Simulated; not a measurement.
# Ti2N2Br2, ωPBEh: a self-consistent calculation at fixed positions

Program: an electronic-structure code (development build), plane waves with its own PAW datasets. The cell is strained, with displaced atoms. It was generated, and needn't be a real material. It carries a charge of +1 e.

## Input

Lengths are in Å, energies in eV and positions fractional. Keys for the starting density, mixing and convergence are left out.

```yaml
crystal:
  lattice:
    - [3.925853, 0.032063, -0.013194]
    - [0.027344, 3.327782, 0.013445]
    - [-0.027994, 0.03345, 8.500145]
  atoms:
    - { symbol: Ti, position: [0.973518, 0.544836, 0.087799], spin: 1.0 }
    - { symbol: Ti, position: [0.471277, 0.999046, 0.914326], spin: 1.0 }
    - { symbol: "N", position: [0.966284, 0.088471, 0.941413], spin: 0.0 }
    - { symbol: "N", position: [0.479498, 0.492479, 0.039978], spin: 0.0 }
    - { symbol: Br, position: [0.034094, 0.020509, 0.33272], spin: 0.0 }
    - { symbol: Br, position: [0.541284, 0.484753, 0.642658], spin: 0.0 }
kpoints:
  mp_grid: { grid: [5, 5, 2], shift: [0, 0, 0] }
magnetization:
  spin_polarized: true
scf:
  occupations: { method: fermi_dirac }
hamiltonian:
  pseudopotentials: { kind: paw }
  xc: wpbeh
total_charge: 1
basis:
  ecutwfc: 420
```

## Result

- Free energy: -11350.4866 eV per cell, -1891.7478 eV per atom (its zero depends on the PAW datasets)
- Energy extrapolated to zero smearing: -11350.4637 eV per cell
- Valence electrons: 47
- k-points at the start of the run: 26
- Spin: collinear
- Total spin moment of the cell: about 0.2 μB

Electrons near each atom are the smooth valence density's integral over a sphere (radii in Å: Ti 1.40, N 1.02, Br 1.40). The spheres may overlap, only waves up to 11 Å⁻¹ are summed, and the values aren't ionic charges. The spin moments are the program's own, from other spheres that don't overlap.

| Atom | Electrons | Spin moment, μB |
|---|---|---|
| Ti 1 | 11.23 | 0.00 |
| Ti 2 | 11.37 | 0.00 |
| N 3 | 4.95 | 0.01 |
| N 4 | 5.03 | 0.01 |
| Br 5 | 5.88 | 0.01 |
| Br 6 | 5.78 | 0.12 |

Long-wave Fourier components of the smooth valence density, as the integral over the cell of the density times exp(-iG·r), in electrons:

| h k l | d, Å | Re | Im |
|---|---|---|---|
| 0 0 1 | 8.500 | 20.9 | -0.13 |
| 0 0 2 | 4.250 | 11.8 | 0.18 |
| 1 0 0 | 3.925 | 0.02 | 0.40 |
| 1 0 -1 | 3.573 | 0.61 | 11.5 |
| 1 0 1 | 3.555 | -0.21 | -11.5 |
| 0 1 0 | 3.327 | -0.25 | -0.74 |
| 0 1 1 | 3.107 | 1.61 | 4.57 |
| 0 1 -1 | 3.090 | -1.53 | -4.15 |
| 1 0 -2 | 2.893 | -3.86 | 3.98 |
| 1 0 2 | 2.874 | 1.06 | -3.62 |
| 0 0 3 | 2.833 | 7.93 | 1.86 |
| 0 1 2 | 2.630 | 1.50 | 17.8 |
| 0 1 -2 | 2.610 | -3.68 | -18.2 |
| 1 1 0 | 2.559 | -2.68 | -1.86 |

This state isn't known to be the ground state. A hybrid can settle in a wrong state on a partly filled d or f shell, so these values are doubtful.
